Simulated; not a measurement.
# Se4Rh2Ni, r2SCAN: a self-consistent calculation at fixed positions

Program: an electronic-structure code (development build), plane waves with its own PAW datasets. The cell is disordered. It was generated, and needn't be a real material.

## Input

Lengths are in Å, energies in eV and positions fractional. Keys for the starting density, mixing and convergence are left out.

```yaml
crystal:
  lattice:
    - [6.289209, -0.049081, 0.798176]
    - [0.66704, 4.325111, -0.160096]
    - [0.254528, 0.273852, 5.172684]
  atoms:
    - { symbol: Se, position: [0.34255, 0.274559, 0.986704] }
    - { symbol: Se, position: [0.035522, 0.996275, 0.271413] }
    - { symbol: Se, position: [0.657544, 0.807053, 0.892813] }
    - { symbol: Se, position: [0.434024, 0.162537, 0.462559] }
    - { symbol: Rh, position: [0.938321, 0.254372, 0.800836] }
    - { symbol: Rh, position: [0.737504, 0.575853, 0.379874] }
    - { symbol: Ni, position: [0.216817, 0.703015, 0.65238] }
kpoints:
  mp_grid: { grid: [3, 4, 4], shift: [0.0, 0.5, 0.0] }
magnetization:
  spin_polarized: false
scf:
  occupations: { method: fermi_dirac }
  lower_state_search: "off"
hamiltonian:
  pseudopotentials: { kind: paw }
  xc: r2scan
basis:
  ecutwfc: 500
```

## Result

- Free energy: -40585.1314 eV per cell, -5797.8759 eV per atom (its zero depends on the PAW datasets)
- Energy extrapolated to zero smearing: -40585.0210 eV per cell
- Valence electrons: 116
- k-points at the start of the run: 24
- Spin: not polarised

Electrons near each atom are the smooth valence density's integral over a sphere (radii in Å: Se 1.40, Rh 1.40, Ni 1.38). The spheres may overlap, only waves up to 11 Å⁻¹ are summed, and the values aren't ionic charges.

| Atom | Electrons |
|---|---|
| Se 1 | 14.91 |
| Se 2 | 14.84 |
| Se 3 | 14.84 |
| Se 4 | 14.93 |
| Rh 5 | 15.89 |
| Rh 6 | 15.84 |
| Ni 7 | 17.19 |

Long-wave Fourier components of the smooth valence density, as the integral over the cell of the density times exp(-iG·r), in electrons:

| h k l | d, Å | Re | Im |
|---|---|---|---|
| 1 0 0 | 6.184 | 1.37 | -4.48 |
| 0 0 1 | 5.107 | -6.04 | 9.88 |
| 0 1 0 | 4.337 | 5.48 | -3.80 |
| 1 0 1 | 4.321 | 6.81 | 4.11 |
| 1 1 0 | 3.804 | -6.51 | -6.02 |
| 1 0 -1 | 3.642 | -6.62 | 3.59 |
| 1 -1 0 | 3.342 | 14.2 | -7.69 |
| 0 1 -1 | 3.307 | 8.05 | -1.59 |
| 0 1 1 | 3.304 | -0.51 | -15.7 |
| 1 1 1 | 3.217 | -14.4 | 0.44 |
| 2 0 0 | 3.092 | -6.97 | 3.74 |
| 1 -1 1 | 2.925 | -9.26 | -2.11 |
| 1 1 -1 | 2.908 | -9.04 | -0.59 |
| 2 0 1 | 2.874 | 0.15 | -8.29 |

This state isn't known to be the ground state. Spin polarisation was switched off, and a magnetic state may lie much lower.
